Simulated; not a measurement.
# LuAl4S5O4, BLYP: a self-consistent calculation at fixed positions

Program: an electronic-structure code (development build), plane waves with its own PAW datasets. The cell is disordered. It was generated, and needn't be a real material.

## Input

Lengths are in Å, energies in eV and positions fractional. Keys for the starting density, mixing and convergence are left out.

```yaml
crystal:
  lattice:
    - [7.230658, 0.896008, -0.383106]
    - [0.867538, 5.666926, -0.182517]
    - [0.19667, 1.16013, 5.859098]
  atoms:
    - { symbol: Lu, position: [0.396374, 0.095113, 0.636845] }
    - { symbol: Al, position: [0.368144, 0.700971, 0.055691] }
    - { symbol: Al, position: [0.883338, 0.725826, 0.942735] }
    - { symbol: Al, position: [0.48397, 0.204165, 0.119096] }
    - { symbol: Al, position: [0.793077, 0.295516, 0.313765] }
    - { symbol: S, position: [0.013769, 0.216307, 0.885255] }
    - { symbol: S, position: [0.661761, 0.560463, 0.705677] }
    - { symbol: S, position: [0.095502, 0.652966, 0.588958] }
    - { symbol: S, position: [0.140557, 0.4419, 0.243923] }
    - { symbol: S, position: [0.131815, 0.996507, 0.282501] }
    - { symbol: O, position: [0.718671, 0.839124, 0.264544] }
    - { symbol: O, position: [0.789732, 0.905809, 0.560589] }
    - { symbol: O, position: [0.723098, 0.157452, 0.849247] }
    - { symbol: O, position: [0.491012, 0.516353, 0.418295] }
kpoints:
  mp_grid: { grid: [3, 4, 3], shift: [0.5, 0.0, 0.0] }
magnetization:
  spin_polarized: false
scf:
  occupations: { method: gaussian, width: 0.0202 }
  lower_state_search: "off"
hamiltonian:
  pseudopotentials: { kind: paw }
  xc: blyp
basis:
  ecutwfc: 420
```

## Result

- Free energy: -23718.7257 eV per cell, -1694.1947 eV per atom (its zero depends on the PAW datasets)
- Energy extrapolated to zero smearing: -23718.7243 eV per cell
- Valence electrons: 91
- k-points at the start of the run: 19
- Spin: not polarised

Electrons near each atom are the smooth valence density's integral over a sphere (radii in Å: Lu 1.40, Al 1.40, S 1.32, O 0.95). The spheres may overlap, only waves up to 11 Å⁻¹ are summed, and the values aren't ionic charges.

| Atom | Electrons |
|---|---|
| Lu 1 | 22.61 |
| Al 2 | 1.83 |
| Al 3 | 1.74 |
| Al 4 | 1.88 |
| Al 5 | 1.64 |
| S 6 | 5.11 |
| S 7 | 5.04 |
| S 8 | 5.09 |
| S 9 | 5.28 |
| S 10 | 5.25 |
| O 11 | 5.39 |
| O 12 | 5.39 |
| O 13 | 5.45 |
| O 14 | 5.46 |

Long-wave Fourier components of the smooth valence density, as its integral over the cell times exp(-iG·r), in electrons:

| h k l | d, Å | Re | Im |
|---|---|---|---|
| 1 0 0 | 7.013 | -12.6 | -2.44 |
| 0 0 1 | 5.888 | -20.0 | 12.8 |
| 0 1 0 | 5.437 | 16.4 | -8.93 |
| 1 1 0 | 5.019 | -17.2 | 4.96 |
| 1 0 -1 | 4.607 | 12.2 | 17.4 |
| 1 0 1 | 4.418 | 13.6 | -3.83 |
| 0 1 1 | 4.385 | 5.49 | 8.98 |
| 1 1 1 | 4.085 | 12.5 | -14.9 |
| 1 -1 0 | 3.817 | 2.38 | -8.75 |
| 0 1 -1 | 3.693 | -17.9 | -14.7 |
| 1 1 -1 | 3.600 | 10.4 | 4.58 |
| 2 0 0 | 3.506 | -1.37 | 6.48 |
| 1 -1 -1 | 3.435 | -19.4 | 23.5 |
| 2 1 0 | 3.406 | 2.70 | 10.4 |

This state isn't known to be the ground state.
